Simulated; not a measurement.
# KCl, r2SCAN: a self-consistent calculation at fixed positions

Program: an electronic-structure code (development build), plane waves with its own PAW datasets. The cell is strained, with displaced atoms. It was generated, and needn't be a real material.

## Input

Lengths are in Å, energies in eV and positions fractional. Keys for the starting density, mixing and convergence are left out.

```yaml
crystal:
  lattice:
    - [-0.010299, 3.440868, 3.048312]
    - [3.057893, 0.025582, 3.012432]
    - [3.00493, 3.352024, 0.078545]
  atoms:
    - { symbol: K, position: [0.061587, 0.006645, 0.963452] }
    - { symbol: Cl, position: [0.516591, 0.471977, 0.484816] }
kpoints:
  mp_grid: { grid: [5, 5, 5], shift: [0.0, 0.0, 0.5] }
magnetization:
  spin_polarized: false
scf:
  occupations: { method: cold, width: 0.0801 }
  lower_state_search: "off"
hamiltonian:
  pseudopotentials: { kind: paw }
  xc: r2scan
basis:
  ecutwfc: 500
```

## Result

- Free energy: -2630.3100 eV per cell, -1315.1550 eV per atom (its zero depends on the PAW datasets)
- Energy extrapolated to zero smearing: -2630.3100 eV per cell
- Valence electrons: 16
- k-points at the start of the run: 63
- Spin: not polarised

Electrons near each atom are the smooth valence density's integral over a sphere (radii in Å: K 1.40, Cl 1.28). The spheres may overlap, only waves up to 11 Å⁻¹ are summed, and the values aren't ionic charges.

| Atom | Electrons |
|---|---|
| K 1 | 7.86 |
| Cl 2 | 6.26 |

Long-wave Fourier components of the smooth valence density, as its integral over the cell times exp(-iG·r), in electrons:

| h k l | d, Å | Re | Im |
|---|---|---|---|
| 1 0 0 | 3.651 | 0.95 | -1.75 |
| 1 1 1 | 3.643 | 1.31 | -1.92 |
| 0 1 0 | 3.604 | 1.43 | -1.03 |
| 0 0 1 | 3.523 | 1.26 | 0.89 |
| 1 0 1 | 3.381 | 9.71 | -0.91 |
| 0 1 1 | 3.036 | 8.52 | 1.93 |
| 1 1 0 | 2.990 | 8.13 | -1.82 |
| 1 -1 0 | 2.282 | 5.43 | -1.81 |
| 2 1 1 | 2.281 | 5.10 | -1.89 |
| 1 1 2 | 2.237 | 5.44 | 0.61 |
| 0 1 -1 | 2.200 | 5.19 | -0.77 |
| 1 2 1 | 2.146 | 4.84 | -0.21 |
| 1 0 -1 | 2.115 | 4.25 | -2.19 |
| 2 0 1 | 2.023 | 1.19 | -1.41 |

This state isn't known to be the ground state.
